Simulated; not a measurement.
# Th2S2O2, revPBE: a self-consistent calculation at fixed positions

Program: an electronic-structure code (development build), plane waves with its own PAW datasets. The cell is a known structure type with other elements put in, at an estimated volume. It was generated, and needn't be a real material.

## Input

Lengths are in Å, energies in eV and positions fractional. Keys for the starting density, mixing and convergence are left out.

```yaml
crystal:
  lattice:
    - [3.949017, 0.0, 0.0]
    - [0.0, 3.949017, 0.0]
    - [0.0, 0.0, 6.899968]
  atoms:
    - { symbol: Th, position: [0.25, 0.25, 0.18955] }
    - { symbol: Th, position: [0.75, 0.75, 0.81045] }
    - { symbol: S, position: [0.25, 0.25, 0.6367] }
    - { symbol: S, position: [0.75, 0.75, 0.3633] }
    - { symbol: O, position: [0.75, 0.25, 0.0] }
    - { symbol: O, position: [0.25, 0.75, 0.0] }
kpoints:
  mp_grid: { grid: [5, 5, 3], shift: [0.0, 0.0, 0.0] }
magnetization:
  spin_polarized: false
scf:
  occupations: { method: gaussian, width: 0.0603 }
  lower_state_search: "off"
hamiltonian:
  pseudopotentials: { kind: paw }
  xc: revpbe
total_charge: -1
basis:
  ecutwfc: 420
```

## Result

- Free energy: -29437.9903 eV per cell, -4906.3317 eV per atom (its zero depends on the PAW datasets)
- Energy extrapolated to zero smearing: -29437.9881 eV per cell
- Valence electrons: 49
- k-points at the start of the run: 12
- Spin: not polarised

Electrons near each atom are the smooth valence density's integral over a sphere (radii in Å: Th 1.40, S 1.32, O 0.95). The spheres may overlap, only waves up to 11 Å⁻¹ are summed, and the values aren't ionic charges.

| Atom | Electrons |
|---|---|
| Th 1 | 8.74 |
| Th 2 | 8.74 |
| S 3 | 5.46 |
| S 4 | 5.46 |
| O 5 | 5.82 |
| O 6 | 5.82 |

Long-wave Fourier components of the smooth valence density, as its integral over the cell times exp(-iG·r), in electrons:

| h k l | d, Å | Re | Im |
|---|---|---|---|
| 0 0 1 | 6.900 | 11.5 | 0.00 |
| 0 0 2 | 3.450 | 1.30 | 0.00 |
| 0 1 1 | 3.427 | -4.16 | 0.00 |
| 0 1 -1 | 3.427 | 4.16 | 0.00 |
| 1 0 1 | 3.427 | -4.16 | 0.00 |
| 1 0 -1 | 3.427 | 4.16 | 0.00 |
| 1 1 0 | 2.792 | -2.61 | 0.00 |
| 1 -1 0 | 2.792 | 2.61 | 0.00 |
| 0 1 2 | 2.598 | -7.90 | 0.00 |
| 0 1 -2 | 2.598 | 7.90 | 0.00 |
| 1 0 2 | 2.598 | -7.90 | 0.00 |
| 1 0 -2 | 2.598 | 7.90 | 0.00 |
| 1 1 1 | 2.588 | 8.62 | 0.00 |
| 1 1 -1 | 2.588 | 8.62 | 0.00 |

This state isn't known to be the ground state.
